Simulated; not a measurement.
# Te6MgPd, ωPBEh: a self-consistent calculation at fixed positions

Program: an electronic-structure code (development build), plane waves with its own PAW datasets. The cell is a known structure type with other elements put in, at an estimated volume. It was generated, and needn't be a real material.

## Input

Lengths are in Å, energies in eV and positions fractional. Keys for the starting density, mixing and convergence are left out.

```yaml
crystal:
  lattice:
    - [3.310251, 5.733515, 0.0]
    - [-3.310251, 5.733515, 0.0]
    - [0.0, -3.822343, 5.973515]
  atoms:
    - { symbol: Te, position: [0.244, 0.624, 0.775] }
    - { symbol: Te, position: [0.907, 0.244, 0.775] }
    - { symbol: Te, position: [0.624, 0.907, 0.775] }
    - { symbol: Te, position: [0.756, 0.376, 0.225] }
    - { symbol: Te, position: [0.093, 0.756, 0.225] }
    - { symbol: Te, position: [0.376, 0.093, 0.225] }
    - { symbol: Mg, position: [0.5, 0.5, 0.5] }
    - { symbol: Pd, position: [0.0, 0.0, 0.0] }
kpoints:
  mp_grid: { grid: [2, 2, 2], shift: [0, 0, 0] }
magnetization:
  spin_polarized: false
scf:
  occupations: { method: fermi_dirac }
hamiltonian:
  pseudopotentials: { kind: paw }
  xc: wpbeh
basis:
  ecutwfc: 420
```

## Result

The hybrid ran on the mesh above. Its free energy and density were then corrected to a 4×4×3 mesh, by adding the change that a PBE run showed between the two meshes.

- Free energy: -50779.9994 eV per cell, -6347.4999 eV per atom (its zero depends on the PAW datasets)
- Valence electrons: 124
- k-points at the start of the run: 4
- Spin: not polarised

Electrons near each atom are the smooth valence density's integral over a sphere (radii in Å: Te 1.40, Mg 1.40, Pd 1.40). The spheres may overlap, only waves up to 11 Å⁻¹ are summed, and the values aren't ionic charges.

| Atom | Electrons |
|---|---|
| Te 1 | 14.08 |
| Te 2 | 14.08 |
| Te 3 | 14.08 |
| Te 4 | 14.08 |
| Te 5 | 14.08 |
| Te 6 | 14.08 |
| Mg 7 | 9.17 |
| Pd 8 | 18.18 |

Long-wave Fourier components of the smooth valence density, as its integral over the cell times exp(-iG·r), in electrons:

| h k l | d, Å | Re | Im |
|---|---|---|---|
| 0 0 1 | 5.973 | 19.9 | 0.00 |
| 1 1 -1 | 5.461 | 11.1 | 0.00 |
| 0 1 0 | 5.461 | 11.1 | 0.00 |
| 1 0 0 | 5.461 | 11.1 | 0.00 |
| 1 1 0 | 4.829 | 30.2 | 0.00 |
| 0 1 -1 | 4.829 | 30.2 | 0.00 |
| 1 0 -1 | 4.829 | 30.2 | 0.00 |
| 0 1 1 | 3.530 | 15.7 | 0.00 |
| 1 0 1 | 3.530 | 15.7 | 0.00 |
| 1 1 -2 | 3.530 | 15.7 | 0.00 |
| 1 2 -1 | 3.310 | -9.53 | 0.00 |
| 2 1 -1 | 3.310 | -9.53 | 0.00 |
| 1 -1 0 | 3.310 | -9.53 | 0.00 |
| 1 1 1 | 3.039 | 3.25 | 0.00 |

This state isn't known to be the ground state.
